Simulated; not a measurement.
# Br2Rb2F8, r2SCAN: a self-consistent calculation at fixed positions

Program: an electronic-structure code (development build), plane waves with its own PAW datasets. The cell is strained, with displaced atoms. It was generated, and needn't be a real material.

## Input

Lengths are in Å, energies in eV and positions fractional. Keys for the starting density, mixing and convergence are left out.

```yaml
crystal:
  lattice:
    - [0.197778, 6.230245, 0.022935]
    - [6.263866, 0.197778, -0.048895]
    - [3.275322, 3.193138, -5.810214]
  atoms:
    - { symbol: Br, position: [0.507404, 0.98677, 0.980534] }
    - { symbol: Br, position: [0.033869, 0.495122, 0.982528] }
    - { symbol: Rb, position: [0.233014, 0.263114, 0.495023] }
    - { symbol: Rb, position: [0.767406, 0.752474, 0.481473] }
    - { symbol: F, position: [0.768288, 0.26742, 0.789494] }
    - { symbol: F, position: [0.236323, 0.444338, 0.767831] }
    - { symbol: F, position: [0.471733, 0.967215, 0.757088] }
    - { symbol: F, position: [0.969913, 0.783172, 0.767251] }
    - { symbol: F, position: [0.736627, 0.533784, 0.22129] }
    - { symbol: F, position: [0.26267, 0.697448, 0.240353] }
    - { symbol: F, position: [0.028043, 0.233895, 0.2586] }
    - { symbol: F, position: [0.545066, 0.029028, 0.232918] }
kpoints:
  mp_grid: { grid: [4, 4, 3], shift: [0.5, 0.5, 0.0] }
magnetization:
  spin_polarized: false
scf:
  occupations: { method: cold, width: 0.0174 }
  lower_state_search: "off"
hamiltonian:
  pseudopotentials: { kind: paw }
  xc: r2scan
basis:
  ecutwfc: 500
```

## Result

- Free energy: -18615.9869 eV per cell, -1551.3322 eV per atom (its zero depends on the PAW datasets)
- Energy extrapolated to zero smearing: -18615.9869 eV per cell
- Valence electrons: 88
- k-points at the start of the run: 24
- Spin: not polarised

Electrons near each atom are the smooth valence density's integral over a sphere (radii in Å: Br 1.40, Rb 1.40, F 0.96). The spheres may overlap, only waves up to 11 Å⁻¹ are summed, and the values aren't ionic charges.

| Atom | Electrons |
|---|---|
| Br 1 | 6.40 |
| Br 2 | 6.97 |
| Rb 3 | 7.51 |
| Rb 4 | 7.47 |
| F 5 | 6.68 |
| F 6 | 6.81 |
| F 7 | 6.71 |
| F 8 | 6.69 |
| F 9 | 6.68 |
| F 10 | 6.69 |
| F 11 | 6.70 |
| F 12 | 6.65 |

Long-wave Fourier components of the smooth valence density, as its integral over the cell times exp(-iG·r), in electrons:

| h k l | d, Å | Re | Im |
|---|---|---|---|
| 0 0 1 | 5.797 | 1.62 | -0.26 |
| 0 1 1 | 5.541 | 0.54 | 2.47 |
| 1 0 0 | 5.500 | 1.76 | 0.10 |
| 0 1 0 | 5.468 | -0.99 | -0.88 |
| 1 0 1 | 5.463 | -0.70 | 3.39 |
| 1 1 1 | 4.557 | -12.1 | -1.13 |
| 1 -1 0 | 4.277 | -13.2 | 5.54 |
| 1 1 2 | 3.592 | -15.8 | 0.08 |
| 1 1 0 | 3.573 | -19.6 | 0.95 |
| 1 -1 -1 | 3.469 | -20.5 | 0.91 |
| 1 -1 1 | 3.415 | -15.3 | -1.56 |
| 0 1 2 | 3.311 | 2.12 | 0.91 |
| 1 0 -1 | 3.294 | -2.55 | -0.50 |
| 1 0 2 | 3.271 | 0.21 | 2.81 |

This state isn't known to be the ground state.
